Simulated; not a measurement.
# Pd10In6, PBE: a self-consistent calculation at fixed positions

Program: an electronic-structure code (development build), plane waves with its own PAW datasets. The cell matches entry 1539292 of the Crystallography Open Database, at 0.972 times its volume per atom.

## Input

Lengths are in Å, energies in eV and positions fractional. Keys for the starting density, mixing and convergence are left out.

```yaml
crystal:
  lattice:
    - [10.914189, 0.0, 0.0]
    - [0.0, 5.54623, 0.0]
    - [0.0, 0.0, 4.198298]
  atoms:
    - { symbol: Pd, position: [0.23, 0.09, 0.0] }
    - { symbol: Pd, position: [0.77, 0.91, 0.0] }
    - { symbol: Pd, position: [0.73, 0.41, 0.0] }
    - { symbol: Pd, position: [0.27, 0.59, 0.0] }
    - { symbol: In, position: [0.15, 0.34, 0.5] }
    - { symbol: In, position: [0.85, 0.66, 0.5] }
    - { symbol: In, position: [0.65, 0.16, 0.5] }
    - { symbol: In, position: [0.35, 0.84, 0.5] }
    - { symbol: Pd, position: [0.0, 0.5, 0.0] }
    - { symbol: Pd, position: [0.5, 0.0, 0.0] }
    - { symbol: Pd, position: [0.39, 0.32, 0.5] }
    - { symbol: Pd, position: [0.61, 0.68, 0.5] }
    - { symbol: Pd, position: [0.89, 0.18, 0.5] }
    - { symbol: Pd, position: [0.11, 0.82, 0.5] }
    - { symbol: In, position: [0.0, 0.0, 0.0] }
    - { symbol: In, position: [0.5, 0.5, 0.0] }
kpoints:
  mp_grid: { grid: [2, 3, 4], shift: [0.0, 0.5, 0.5] }
magnetization:
  spin_polarized: false
scf:
  occupations: { method: gaussian, width: 0.0109 }
  lower_state_search: "off"
hamiltonian:
  pseudopotentials: { kind: paw }
  xc: pbe
basis:
  ecutwfc: 420
```

## Result

- Free energy: -103322.3096 eV per cell, -6457.6444 eV per atom (its zero depends on the PAW datasets)
- Energy extrapolated to zero smearing: -103322.3095 eV per cell
- Valence electrons: 258
- k-points at the start of the run: 8
- Spin: not polarised

Electrons near each atom are the smooth valence density's integral over a sphere (radii in Å: Pd 1.40, In 1.40). The spheres may overlap, only waves up to 11 Å⁻¹ are summed, and the values aren't ionic charges.

| Atom | Electrons |
|---|---|
| Pd 1 | 17.47 |
| Pd 2 | 17.47 |
| Pd 3 | 17.47 |
| Pd 4 | 17.47 |
| In 5 | 11.70 |
| In 6 | 11.70 |
| In 7 | 11.70 |
| In 8 | 11.70 |
| Pd 9 | 17.34 |
| Pd 10 | 17.34 |
| Pd 11 | 17.46 |
| Pd 12 | 17.46 |
| Pd 13 | 17.46 |
| Pd 14 | 17.46 |
| In 15 | 11.88 |
| In 16 | 11.88 |

Long-wave Fourier components of the smooth valence density, as its integral over the cell times exp(-iG·r), in electrons:

| h k l | d, Å | Re | Im |
|---|---|---|---|
| 2 0 0 | 5.457 | -9.44 | 0.00 |
| 1 1 0 | 4.944 | 3.64 | 0.00 |
| 1 -1 0 | 4.944 | 3.64 | 0.00 |
| 0 0 1 | 4.198 | 9.61 | 0.00 |
| 2 1 0 | 3.890 | 12.3 | 0.00 |
| 2 -1 0 | 3.890 | -12.3 | 0.00 |
| 2 0 1 | 3.328 | -6.41 | 0.00 |
| 2 0 -1 | 3.328 | -6.41 | 0.00 |
| 1 1 1 | 3.200 | -9.38 | 0.00 |
| 1 1 -1 | 3.200 | -9.38 | 0.00 |
| 1 -1 1 | 3.200 | -9.38 | 0.00 |
| 1 -1 -1 | 3.200 | -9.38 | 0.00 |
| 3 1 0 | 3.042 | -17.2 | 0.00 |
| 3 -1 0 | 3.042 | -17.2 | 0.00 |

This state isn't known to be the ground state.
